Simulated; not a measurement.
# SiH4, BLYP: a self-consistent calculation at fixed positions

Program: an electronic-structure code (development build), plane waves with its own PAW datasets. The system is an isolated atom, molecule or cluster in a periodic box.

## Input

Lengths are in Å, energies in eV and positions fractional. Keys for the starting density, mixing and convergence are left out.

```yaml
crystal:
  lattice:
    - [12.105766, 0.0, 0.0]
    - [0.0, 11.766475, 0.0]
    - [0.0, 0.0, 12.067913]
  atoms:
    - { symbol: Si, position: [0.474951669, 0.470425527, 0.508140115] }
    - { symbol: H, position: [0.460150715, 0.420630861, 0.404995805] }
    - { symbol: H, position: [0.42704934, 0.584628855, 0.502453176] }
    - { symbol: H, position: [0.596270575, 0.467806637, 0.548259171] }
    - { symbol: H, position: [0.403729425, 0.415371145, 0.595004195] }
kpoints:
  mp_grid: { grid: [1, 1, 1], shift: [0.0, 0.0, 0.0] }
magnetization:
  spin_polarized: false
scf:
  occupations: { method: fermi_dirac }
  lower_state_search: "off"
hamiltonian:
  pseudopotentials: { kind: paw }
  xc: blyp
basis:
  ecutwfc: 420
```

## Result

- Free energy: -703.2785 eV per cell, -140.6557 eV per atom (its zero depends on the PAW datasets)
- Energy extrapolated to zero smearing: -703.2785 eV per cell
- Valence electrons: 8
- k-points at the start of the run: 1
- Spin: not polarised

Electrons near each atom are the smooth valence density's integral over a sphere (radii in Å: Si 1.40, H 0.66). The spheres may overlap, only waves up to 11 Å⁻¹ are summed, and the values aren't ionic charges.

| Atom | Electrons |
|---|---|
| Si 1 | 4.04 |
| H 2 | 0.79 |
| H 3 | 0.74 |
| H 4 | 0.69 |
| H 5 | 0.72 |

Long-wave Fourier components of the smooth valence density, as its integral over the cell times exp(-iG·r), in electrons:

| h k l | d, Å | Re | Im |
|---|---|---|---|
| 1 0 0 | 12.106 | -7.06 | -1.27 |
| 0 0 1 | 12.068 | -7.20 | 0.52 |
| 0 1 0 | 11.767 | -7.09 | -1.34 |
| 1 0 1 | 8.547 | 6.40 | 0.74 |
| 1 0 -1 | 8.547 | 6.31 | 1.44 |
| 1 1 0 | 8.438 | 6.10 | 2.21 |
| 1 -1 0 | 8.438 | 6.43 | -0.14 |
| 0 1 1 | 8.425 | 6.50 | 0.61 |
| 0 1 -1 | 8.425 | 6.29 | 1.55 |
| 1 1 1 | 6.915 | -5.62 | -1.59 |
| 1 1 -1 | 6.915 | -5.49 | -2.10 |
| 1 -1 1 | 6.915 | -5.71 | 0.46 |
| 1 -1 -1 | 6.915 | -5.77 | -0.33 |
| 2 0 0 | 6.053 | 4.72 | 2.10 |

This state isn't known to be the ground state.
